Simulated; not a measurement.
# TeCa, r2SCAN: a self-consistent calculation at fixed positions

Program: an electronic-structure code (development build), plane waves with its own PAW datasets. The cell is a known structure type with other elements put in, at an estimated volume. It was generated, and needn't be a real material.

## Input

Lengths are in Å, energies in eV and positions fractional. Keys for the starting density, mixing and convergence are left out.

```yaml
crystal:
  lattice:
    - [3.666533, 0.0, 0.0]
    - [0.0, 3.666533, 0.0]
    - [0.0, 0.0, 3.666533]
  atoms:
    - { symbol: Te, position: [0.5, 0.5, 0.5] }
    - { symbol: Ca, position: [0.0, 0.0, 0.0] }
kpoints:
  mp_grid: { grid: [5, 5, 5], shift: [0.5, 0.5, 0.5] }
magnetization:
  spin_polarized: false
scf:
  occupations: { method: fermi_dirac }
  lower_state_search: "off"
hamiltonian:
  pseudopotentials: { kind: paw }
  xc: r2scan
basis:
  ecutwfc: 500
```

## Result

- Free energy: -8819.2975 eV per cell, -4409.6487 eV per atom (its zero depends on the PAW datasets)
- Energy extrapolated to zero smearing: -8819.2964 eV per cell
- Valence electrons: 26
- k-points at the start of the run: 10
- Spin: not polarised

Electrons near each atom are the smooth valence density's integral over a sphere (radii in Å: Te 1.40, Ca 1.40). The spheres may overlap, only waves up to 11 Å⁻¹ are summed, and the values aren't ionic charges.

| Atom | Electrons |
|---|---|
| Te 1 | 14.37 |
| Ca 2 | 8.49 |

Long-wave Fourier components of the smooth valence density, as its integral over the cell times exp(-iG·r), in electrons:

| h k l | d, Å | Re | Im |
|---|---|---|---|
| 0 0 1 | 3.667 | -4.62 | 0.00 |
| 0 1 0 | 3.667 | -4.62 | 0.00 |
| 1 0 0 | 3.667 | -4.62 | 0.00 |
| 0 1 1 | 2.593 | 13.1 | 0.00 |
| 0 1 -1 | 2.593 | 13.1 | 0.00 |
| 1 0 1 | 2.593 | 13.1 | 0.00 |
| 1 0 -1 | 2.593 | 13.1 | 0.00 |
| 1 1 0 | 2.593 | 13.1 | 0.00 |
| 1 -1 0 | 2.593 | 13.1 | 0.00 |
| 1 1 1 | 2.117 | -2.43 | 0.00 |
| 1 1 -1 | 2.117 | -2.43 | 0.00 |
| 1 -1 1 | 2.117 | -2.43 | 0.00 |
| 1 -1 -1 | 2.117 | -2.43 | 0.00 |
| 0 0 2 | 1.833 | 8.26 | 0.00 |

This state isn't known to be the ground state.
